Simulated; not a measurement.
# ErBRh3, a composed functional: a self-consistent calculation at fixed positions

Program: an electronic-structure code (development build), plane waves with its own PAW datasets. The cell is a known structure type with other elements put in, at an estimated volume. It was generated, and needn't be a real material.

## Input

Lengths are in Å, energies in eV and positions fractional. Keys for the starting density, mixing and convergence are left out.

```yaml
crystal:
  lattice:
    - [4.070935, 0.0, 0.0]
    - [0.0, 4.070935, 0.0]
    - [0.0, 0.0, 4.070935]
  atoms:
    - { symbol: Er, position: [0.0, 0.0, 0.0] }
    - { symbol: B, position: [0.5, 0.5, 0.5] }
    - { symbol: Rh, position: [0.0, 0.5, 0.5] }
    - { symbol: Rh, position: [0.5, 0.0, 0.5] }
    - { symbol: Rh, position: [0.5, 0.5, 0.0] }
kpoints:
  mp_grid: { grid: [3, 3, 3], shift: [0, 0, 0] }
magnetization:
  spin_polarized: false
scf:
  occupations: { method: fermi_dirac, width: 0.0136 }
hamiltonian:
  pseudopotentials: { kind: paw }
  xc:
    exchange: pbe
    correlation: pbe
    exx: { coeff: 0.285, omega: 0.16 }
basis:
  ecutwfc: 420
```

## Result

The hybrid ran on the mesh above. Its free energy and density were then corrected to a 5×5×5 mesh, by adding the change that a PBE run showed between the two meshes.

- Free energy: -31458.0087 eV per cell, -6291.6017 eV per atom (its zero depends on the PAW datasets)
- Valence electrons: 76
- Spin: not polarised

Electrons near each atom are the smooth valence density's integral over a sphere (radii in Å: Er 1.40, B 1.15, Rh 1.40). The spheres may overlap, only waves up to 11 Å⁻¹ are summed, and the values aren't ionic charges.

| Atom | Electrons |
|---|---|
| Er 1 | 20.18 |
| B 2 | 3.70 |
| Rh 3 | 16.68 |
| Rh 4 | 16.69 |
| Rh 5 | 16.68 |

Long-wave Fourier components of the smooth valence density, as its integral over the cell times exp(-iG·r), in electrons:

| h k l | d, Å | Re | Im |
|---|---|---|---|
| 0 0 1 | 4.071 | 2.09 | 0.00 |
| 0 1 0 | 4.071 | 2.10 | 0.00 |
| 1 0 0 | 4.071 | 2.09 | 0.00 |
| 0 1 1 | 2.879 | 5.01 | 0.00 |
| 0 1 -1 | 2.879 | 5.01 | 0.00 |
| 1 0 1 | 2.879 | 5.04 | 0.00 |
| 1 0 -1 | 2.879 | 4.97 | 0.00 |
| 1 1 0 | 2.879 | 5.01 | 0.00 |
| 1 -1 0 | 2.879 | 5.01 | 0.00 |
| 1 1 1 | 2.350 | 36.2 | 0.00 |
| 1 1 -1 | 2.350 | 36.2 | 0.00 |
| 1 -1 1 | 2.350 | 36.2 | 0.00 |
| 1 -1 -1 | 2.350 | 36.2 | 0.00 |
| 0 0 2 | 2.035 | 31.5 | 0.00 |

This state isn't known to be the ground state.
